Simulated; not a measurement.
# Se4HgIn2, PBE: a self-consistent calculation at fixed positions

Program: an electronic-structure code (development build), plane waves with its own PAW datasets. The cell is strained, with displaced atoms. It was generated, and needn't be a real material.

## Input

Lengths are in Å, energies in eV and positions fractional. Keys for the starting density, mixing and convergence are left out.

```yaml
crystal:
  lattice:
    - [-0.032656, 5.736412, -0.028392]
    - [5.803933, -0.032656, 0.013772]
    - [2.871541, 2.880939, -5.919431]
  atoms:
    - { symbol: Se, position: [0.362646, 0.395733, 0.717989] }
    - { symbol: Se, position: [0.597918, 0.047548, 0.273084] }
    - { symbol: Se, position: [0.839681, 0.850956, 0.771495] }
    - { symbol: Se, position: [0.11982, 0.567691, 0.290894] }
    - { symbol: Hg, position: [0.009938, 0.015785, 0.008118] }
    - { symbol: In, position: [0.745536, 0.22174, 0.543906] }
    - { symbol: In, position: [0.524381, 0.497421, 0.985557] }
kpoints:
  mp_grid: { grid: [4, 4, 3], shift: [0.0, 0.0, 0.0] }
magnetization:
  spin_polarized: false
scf:
  occupations: { method: fermi_dirac }
  lower_state_search: "off"
hamiltonian:
  pseudopotentials: { kind: paw }
  xc: pbe
basis:
  ecutwfc: 420
```

## Result

- Free energy: -46886.6911 eV per cell, -6698.0987 eV per atom (its zero depends on the PAW datasets)
- Energy extrapolated to zero smearing: -46886.6900 eV per cell
- Valence electrons: 110
- k-points at the start of the run: 26
- Spin: not polarised

Electrons near each atom are the smooth valence density's integral over a sphere (radii in Å: Se 1.40, Hg 1.40, In 1.40). The spheres may overlap, only waves up to 11 Å⁻¹ are summed, and the values aren't ionic charges.

| Atom | Electrons |
|---|---|
| Se 1 | 15.09 |
| Se 2 | 15.01 |
| Se 3 | 15.37 |
| Se 4 | 15.07 |
| Hg 5 | 18.71 |
| In 6 | 11.68 |
| In 7 | 11.62 |

Long-wave Fourier components of the smooth valence density, as the integral over the cell of the density times exp(-iG·r), in electrons:

| h k l | d, Å | Re | Im |
|---|---|---|---|
| 0 0 1 | 5.912 | 11.1 | 3.15 |
| 0 1 0 | 5.220 | 5.99 | -7.70 |
| 0 1 1 | 5.200 | 10.5 | 5.53 |
| 1 0 1 | 5.181 | 3.00 | -6.47 |
| 1 0 0 | 5.141 | 3.35 | 10.6 |
| 1 -1 0 | 4.103 | 16.1 | 12.0 |
| 1 1 1 | 4.057 | 13.5 | 0.06 |
| 1 -1 1 | 3.387 | 37.3 | 38.6 |
| 1 -1 -1 | 3.354 | 29.3 | -46.1 |
| 1 1 2 | 3.351 | 37.0 | -50.9 |
| 1 1 0 | 3.339 | 14.3 | 40.9 |
| 0 1 -1 | 3.268 | 6.76 | 11.9 |
| 1 0 2 | 3.263 | 7.75 | 9.59 |
| 0 1 2 | 3.253 | -3.91 | -11.6 |

This state isn't known to be the ground state.
